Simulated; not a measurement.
# GaO3H3, r2SCAN: a self-consistent calculation at fixed positions

Program: an electronic-structure code (development build), plane waves with its own PAW datasets. The system is an isolated atom, molecule or cluster in a periodic box.

## Input

Lengths are in Å, energies in eV and positions fractional. Keys for the starting density, mixing and convergence are left out.

```yaml
crystal:
  lattice:
    - [15.155619, 0.0, 0.0]
    - [0.0, 14.203011, 0.0]
    - [0.0, 0.0, 15.191095]
  atoms:
    - { symbol: Ga, position: [0.509930165, 0.519986977, 0.515464925] }
    - { symbol: O, position: [0.606233649, 0.483520833, 0.556984776] }
    - { symbol: H, position: [0.606878502, 0.4194885, 0.580543301] }
    - { symbol: O, position: [0.435772271, 0.5805115, 0.579062865] }
    - { symbol: H, position: [0.393121498, 0.538464656, 0.607796563] }
    - { symbol: O, position: [0.487117129, 0.50324139, 0.404461191] }
    - { symbol: H, position: [0.456633925, 0.446675741, 0.392203437] }
kpoints:
  mp_grid: { grid: [1, 1, 1], shift: [0.0, 0.0, 0.0] }
magnetization:
  spin_polarized: false
scf:
  occupations: { method: gaussian, width: 0.1931 }
  lower_state_search: "off"
hamiltonian:
  pseudopotentials: { kind: paw }
  xc: r2scan
basis:
  ecutwfc: 500
```

## Result

- Free energy: -5542.5232 eV per cell, -791.7890 eV per atom (its zero depends on the PAW datasets)
- Energy extrapolated to zero smearing: -5542.5232 eV per cell
- Valence electrons: 34
- k-points at the start of the run: 1
- Spin: not polarised

Electrons near each atom are the smooth valence density's integral over a sphere (radii in Å: Ga 1.40, O 0.95, H 0.66). The spheres may overlap, only waves up to 11 Å⁻¹ are summed, and the values aren't ionic charges.

| Atom | Electrons |
|---|---|
| Ga 1 | 13.95 |
| O 2 | 5.95 |
| H 3 | 1.02 |
| O 4 | 5.91 |
| H 5 | 1.01 |
| O 6 | 5.93 |
| H 7 | 1.11 |

Long-wave Fourier components of the smooth valence density, as its integral over the cell times exp(-iG·r), in electrons:

| h k l | d, Å | Re | Im |
|---|---|---|---|
| 0 0 1 | 15.191 | -30.7 | 3.19 |
| 1 0 0 | 15.156 | -31.2 | 1.48 |
| 0 1 0 | 14.203 | -32.4 | 3.67 |
| 1 0 1 | 10.729 | 27.6 | -3.95 |
| 1 0 -1 | 10.729 | 28.8 | 0.62 |
| 0 1 1 | 10.375 | 27.8 | -6.00 |
| 0 1 -1 | 10.375 | 30.7 | -0.59 |
| 1 1 0 | 10.364 | 31.6 | -5.27 |
| 1 -1 0 | 10.364 | 27.9 | 1.82 |
| 1 1 1 | 8.561 | -26.4 | 7.80 |
| 1 1 -1 | 8.561 | -30.5 | 2.32 |
| 1 -1 1 | 8.561 | -25.9 | -0.33 |
| 1 -1 -1 | 8.561 | -24.7 | -2.31 |
| 0 0 2 | 7.596 | 22.1 | -6.23 |

This state isn't known to be the ground state.
